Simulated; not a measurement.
# SnTiPt, a composed functional: a self-consistent calculation at fixed positions

Program: an electronic-structure code (development build), plane waves with its own PAW datasets. The cell matches entry 1522660 of the Crystallography Open Database, at 1.042 times its volume per atom.

## Input

Lengths are in Å, energies in eV and positions fractional. Keys for the starting density, mixing and convergence are left out.

```yaml
crystal:
  lattice:
    - [0.0, 3.122375, 3.122375]
    - [3.122375, 0.0, 3.122375]
    - [3.122375, 3.122375, 0.0]
  atoms:
    - { symbol: Sn, position: [0.5, 0.5, 0.5] }
    - { symbol: Ti, position: [0.0, 0.0, 0.0] }
    - { symbol: Pt, position: [0.25, 0.25, 0.25] }
kpoints:
  mp_grid: { grid: [3, 3, 3], shift: [0, 0, 0] }
magnetization:
  spin_polarized: false
scf:
  occupations: { method: fermi_dirac }
hamiltonian:
  pseudopotentials: { kind: paw }
  xc:
    exchange: hjs_pbesol
    correlation: pbesol
    exx: { coeff: 0.304, omega: 0.19 }
basis:
  ecutwfc: 420
```

## Result

The hybrid ran on the mesh above. Its free energy and density were then corrected to a 5×5×5 mesh, by adding the change that a PBEsol run showed between the two meshes.

- Free energy: -20894.5952 eV per cell, -6964.8651 eV per atom (its zero depends on the PAW datasets)
- Valence electrons: 44
- k-points at the start of the run: 4
- Spin: not polarised

Electrons near each atom are the smooth valence density's integral over a sphere (radii in Å: Sn 1.40, Ti 1.40, Pt 1.40). The spheres may overlap, only waves up to 11 Å⁻¹ are summed, and the values aren't ionic charges.

| Atom | Electrons |
|---|---|
| Sn 1 | 12.42 |
| Ti 2 | 10.68 |
| Pt 3 | 17.28 |

Long-wave Fourier components of the smooth valence density, as the integral over the cell of the density times exp(-iG·r), in electrons:

| h k l | d, Å | Re | Im |
|---|---|---|---|
| 1 1 1 | 3.605 | -1.23 | 12.6 |
| 0 0 1 | 3.605 | -1.23 | -12.6 |
| 0 1 0 | 3.605 | -1.23 | -12.6 |
| 1 0 0 | 3.605 | -1.23 | -12.6 |
| 0 1 1 | 3.122 | 4.53 | 0.00 |
| 1 0 1 | 3.122 | 4.53 | 0.00 |
| 1 1 0 | 3.122 | 4.53 | 0.00 |
| 1 1 2 | 2.208 | 18.7 | 0.00 |
| 1 2 1 | 2.208 | 18.7 | 0.00 |
| 1 -1 0 | 2.208 | 18.7 | 0.00 |
| 2 1 1 | 2.208 | 18.7 | 0.00 |
| 0 1 -1 | 2.208 | 18.7 | 0.00 |
| 1 0 -1 | 2.208 | 18.7 | 0.00 |
| 1 2 2 | 1.883 | -0.41 | -5.51 |

This state isn't known to be the ground state.
